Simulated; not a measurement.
# Se4In2Zn, r2SCAN: a self-consistent calculation at fixed positions

Program: an electronic-structure code (development build), plane waves with its own PAW datasets. The cell matches entry 1537376 of the Crystallography Open Database, at 1.001 times its volume per atom.

## Input

Lengths are in Å, energies in eV and positions fractional. Keys for the starting density, mixing and convergence are left out.

```yaml
crystal:
  lattice:
    - [0.0, 5.713424, 0.0]
    - [5.713424, 0.0, 0.0]
    - [2.856712, 2.856712, -5.712424]
  atoms:
    - { symbol: Se, position: [0.35, 0.39, 0.74] }
    - { symbol: Se, position: [0.61, 0.09, 0.26] }
    - { symbol: Se, position: [0.91, 0.87, 0.74] }
    - { symbol: Se, position: [0.13, 0.65, 0.26] }
    - { symbol: In, position: [0.75, 0.25, 0.5] }
    - { symbol: Zn, position: [0.0, 0.0, 0.0] }
    - { symbol: In, position: [0.5, 0.5, 0.0] }
kpoints:
  mp_grid: { grid: [4, 4, 3], shift: [0.5, 0.5, 0.5] }
magnetization:
  spin_polarized: false
scf:
  occupations: { method: fermi_dirac }
  lower_state_search: "off"
hamiltonian:
  pseudopotentials: { kind: paw }
  xc: r2scan
basis:
  ecutwfc: 500
```

## Result

- Free energy: -36467.0791 eV per cell, -5209.5827 eV per atom (its zero depends on the PAW datasets)
- Energy extrapolated to zero smearing: -36467.0791 eV per cell
- Valence electrons: 102
- k-points at the start of the run: 24
- Spin: not polarised

Electrons near each atom are the smooth valence density's integral over a sphere (radii in Å: Se 1.40, In 1.40, Zn 1.40). The spheres may overlap, only waves up to 11 Å⁻¹ are summed, and the values aren't ionic charges.

| Atom | Electrons |
|---|---|
| Se 1 | 15.10 |
| Se 2 | 15.10 |
| Se 3 | 15.10 |
| Se 4 | 15.10 |
| In 5 | 11.51 |
| Zn 6 | 11.33 |
| In 7 | 11.49 |

Long-wave Fourier components of the smooth valence density, as its integral over the cell times exp(-iG·r), in electrons:

| h k l | d, Å | Re | Im |
|---|---|---|---|
| 0 0 1 | 5.712 | 7.03 | 0.00 |
| 0 1 0 | 5.110 | 2.35 | -5.25 |
| 0 1 1 | 5.110 | 2.35 | 5.25 |
| 1 0 0 | 5.110 | 2.35 | 5.25 |
| 1 0 1 | 5.110 | 2.35 | -5.25 |
| 1 1 1 | 4.040 | 8.89 | 0.00 |
| 1 -1 0 | 4.040 | 8.89 | 0.00 |
| 1 1 0 | 3.299 | 25.1 | 45.4 |
| 1 1 2 | 3.299 | 25.1 | -45.4 |
| 1 -1 1 | 3.299 | 25.1 | 45.4 |
| 1 -1 -1 | 3.299 | 25.1 | -45.4 |
| 0 1 2 | 3.169 | -1.34 | -11.3 |
| 0 1 -1 | 3.169 | -1.34 | 11.3 |
| 1 0 2 | 3.169 | -1.34 | 11.3 |

This state isn't known to be the ground state.
